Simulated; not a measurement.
# Te2Cu2, r2SCAN with spin-orbit coupling: a self-consistent calculation at fixed positions

Program: an electronic-structure code (development build), plane waves with its own PAW datasets. The cell is a known structure type with other elements put in, then strained and with its atoms displaced. It was generated, and needn't be a real material.

## Input

Lengths are in Å, energies in eV and positions fractional. Keys for the starting density, mixing and convergence are left out.

```yaml
crystal:
  lattice:
    - [3.061625, 0.077871, 0.16169]
    - [0.101082, 3.926478, -0.061473]
    - [0.356287, -0.104353, 6.487762]
  atoms:
    - { symbol: Te, position: [0.504754, 0.544946, 0.760748] }
    - { symbol: Cu, position: [0.5485, 0.005243, 0.534779], spin: 1, spin_axis: [0.05483, -0.01606, 0.99837] }
    - { symbol: Cu, position: [0.042914, 0.530378, 0.455857], spin: 1, spin_axis: [0.05483, -0.01606, 0.99837] }
    - { symbol: Te, position: [0.005768, 0.014362, 0.238279] }
kpoints:
  mp_grid: { grid: [6, 5, 3], shift: [0.0, 0.5, 0.0] }
magnetization:
  noncollinear: true
  spin_orbit: true
scf:
  occupations: { method: gaussian, width: 0.0545 }
hamiltonian:
  pseudopotentials: { kind: paw_fr }
  xc: r2scan
basis:
  ecutwfc: 500
```

## Result

- Free energy: -27224.6984 eV per cell, -6806.1746 eV per atom (its zero depends on the PAW datasets)
- Energy extrapolated to zero smearing: -27224.6977 eV per cell
- Valence electrons: 70
- k-points at the start of the run: 90
- Spin: spinor wavefunctions, with every site's spin moment under 0.01 μB

Electrons near each atom are the smooth valence density's integral over a sphere (radii in Å: Te 1.40, Cu 1.40). The spheres may overlap, only waves up to 11 Å⁻¹ are summed, and the values aren't ionic charges.

| Atom | Electrons |
|---|---|
| Te 1 | 14.35 |
| Cu 2 | 19.33 |
| Cu 3 | 19.23 |
| Te 4 | 14.42 |

Long-wave Fourier components of the smooth valence density, as its integral over the cell times exp(-iG·r), in electrons:

| h k l | d, Å | Re | Im |
|---|---|---|---|
| 0 0 1 | 6.457 | -32.5 | -1.01 |
| 0 1 0 | 3.921 | 0.69 | 4.68 |
| 0 1 -1 | 3.406 | 2.50 | 10.5 |
| 0 1 1 | 3.299 | -3.21 | -14.5 |
| 0 0 2 | 3.228 | 6.74 | 1.44 |
| 1 0 0 | 3.045 | 0.15 | 0.45 |
| 1 0 1 | 2.877 | -2.47 | -25.4 |
| 1 0 -1 | 2.645 | 2.54 | 22.6 |
| 0 1 -2 | 2.537 | 2.60 | 15.0 |
| 1 1 0 | 2.470 | -9.13 | 6.86 |
| 0 1 2 | 2.450 | -1.20 | -14.1 |
| 1 1 1 | 2.359 | 25.9 | -9.62 |
| 1 0 2 | 2.346 | 2.77 | 10.2 |
| 1 -1 0 | 2.345 | -10.6 | 6.68 |

This state isn't known to be the ground state.
